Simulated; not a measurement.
# Ag2Sb2Ba2, PBEsol: a self-consistent calculation at fixed positions

Program: an electronic-structure code (development build), plane waves with its own PAW datasets. The cell matches entry 1509224 of the Crystallography Open Database, at 1.032 times its volume per atom.

## Input

Lengths are in Å, energies in eV and positions fractional. Keys for the starting density, mixing and convergence are left out.

```yaml
crystal:
  lattice:
    - [2.444447, 4.233901, 0.0]
    - [-2.444447, 4.233901, 0.0]
    - [0.0, 0.0, 9.275455]
  atoms:
    - { symbol: Ag, position: [0.0, 0.0, 0.0] }
    - { symbol: Ag, position: [0.0, 0.0, 0.5] }
    - { symbol: Sb, position: [0.3333, 0.3334, 0.75] }
    - { symbol: Sb, position: [0.6666, 0.6667, 0.25] }
    - { symbol: Ba, position: [0.3333, 0.3334, 0.25] }
    - { symbol: Ba, position: [0.6666, 0.6667, 0.75] }
kpoints:
  mp_grid: { grid: [4, 4, 2], shift: [0.0, 0.0, 0.0] }
magnetization:
  spin_polarized: false
scf:
  occupations: { method: fermi_dirac, width: 0.0159 }
  lower_state_search: "off"
hamiltonian:
  pseudopotentials: { kind: paw }
  xc: pbesol
basis:
  ecutwfc: 420
```

## Result

- Free energy: -39583.1601 eV per cell, -6597.1934 eV per atom (its zero depends on the PAW datasets)
- Energy extrapolated to zero smearing: -39583.1567 eV per cell
- Valence electrons: 88
- k-points at the start of the run: 14
- Spin: not polarised

Electrons near each atom are the smooth valence density's integral over a sphere (radii in Å: Ag 1.40, Sb 1.40, Ba 1.40). The spheres may overlap, only waves up to 11 Å⁻¹ are summed, and the values aren't ionic charges.

| Atom | Electrons |
|---|---|
| Ag 1 | 17.86 |
| Ag 2 | 17.86 |
| Sb 3 | 13.27 |
| Sb 4 | 13.27 |
| Ba 5 | 7.59 |
| Ba 6 | 7.59 |

Long-wave Fourier components of the smooth valence density, as its integral over the cell times exp(-iG·r), in electrons:

| h k l | d, Å | Re | Im |
|---|---|---|---|
| 0 0 2 | 4.638 | -4.18 | 0.00 |
| 0 1 0 | 4.234 | 13.9 | 0.01 |
| 1 0 0 | 4.234 | 13.9 | -0.01 |
| 1 1 0 | 4.234 | 13.9 | 0.00 |
| 0 1 1 | 3.852 | 9.85 | 0.00 |
| 0 1 -1 | 3.852 | -9.85 | 0.00 |
| 1 0 1 | 3.852 | 9.85 | 0.00 |
| 1 0 -1 | 3.852 | -9.85 | 0.00 |
| 1 1 1 | 3.852 | -9.85 | 0.00 |
| 1 1 -1 | 3.852 | 9.85 | 0.00 |
| 0 1 2 | 3.127 | 38.8 | 0.00 |
| 0 1 -2 | 3.127 | 38.8 | 0.00 |
| 1 0 2 | 3.127 | 38.8 | 0.00 |
| 1 0 -2 | 3.127 | 38.8 | 0.00 |

This state isn't known to be the ground state.
